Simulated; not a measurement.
# Sr2, r2SCAN: a self-consistent calculation at fixed positions

Program: an electronic-structure code (development build), plane waves with its own PAW datasets. The system is an isolated atom, molecule or cluster in a periodic box.

## Input

Lengths are in Å, energies in eV and positions fractional. Keys for the starting density, mixing and convergence are left out.

```yaml
crystal:
  lattice:
    - [11.079887, 0.0, 0.0]
    - [0.0, 15.109435, 0.0]
    - [0.0, 0.0, 11.833107]
  atoms:
    - { symbol: Sr, position: [0.749276, 0.547388, 0.304522] }
    - { symbol: Sr, position: [0.561695, 0.822876, 0.228519] }
kpoints:
  mp_grid: { grid: [1, 1, 1], shift: [0.0, 0.0, 0.0] }
magnetization:
  spin_polarized: false
scf:
  occupations: { method: fermi_dirac, width: 0.0157 }
  lower_state_search: "off"
hamiltonian:
  pseudopotentials: { kind: paw }
  xc: r2scan
basis:
  ecutwfc: 500
```

## Result

- Free energy: -7106.8645 eV per cell, -3553.4323 eV per atom (its zero depends on the PAW datasets)
- Energy extrapolated to zero smearing: -7106.8645 eV per cell
- Valence electrons: 20
- k-points at the start of the run: 1
- Spin: not polarised

Electrons near each atom are the smooth valence density's integral over a sphere (radii in Å: Sr 1.40). The spheres may overlap, only waves up to 11 Å⁻¹ are summed, and the values aren't ionic charges.

| Atom | Electrons |
|---|---|
| Sr 1 | 7.86 |
| Sr 2 | 7.86 |

Long-wave Fourier components of the smooth valence density, as its integral over the cell times exp(-iG·r), in electrons:

| h k l | d, Å | Re | Im |
|---|---|---|---|
| 0 1 0 | 15.109 | -4.88 | 11.3 |
| 0 0 1 | 11.833 | -1.86 | -17.8 |
| 1 0 0 | 11.080 | -8.50 | 12.6 |
| 0 1 1 | 9.316 | 13.6 | 4.28 |
| 0 1 -1 | 9.316 | -6.93 | -3.89 |
| 1 1 0 | 8.935 | -9.07 | -14.2 |
| 1 -1 0 | 8.935 | 2.01 | 0.38 |
| 1 0 1 | 8.088 | 10.2 | 5.42 |
| 1 0 -1 | 8.088 | -12.3 | -10.3 |
| 0 2 0 | 7.555 | 1.80 | 1.91 |
| 1 1 1 | 7.130 | -12.8 | 10.2 |
| 1 1 -1 | 7.130 | 12.7 | -6.39 |
| 1 -1 1 | 7.130 | -0.16 | 1.93 |
| 1 -1 -1 | 7.130 | -1.63 | 5.47 |

This state isn't known to be the ground state.
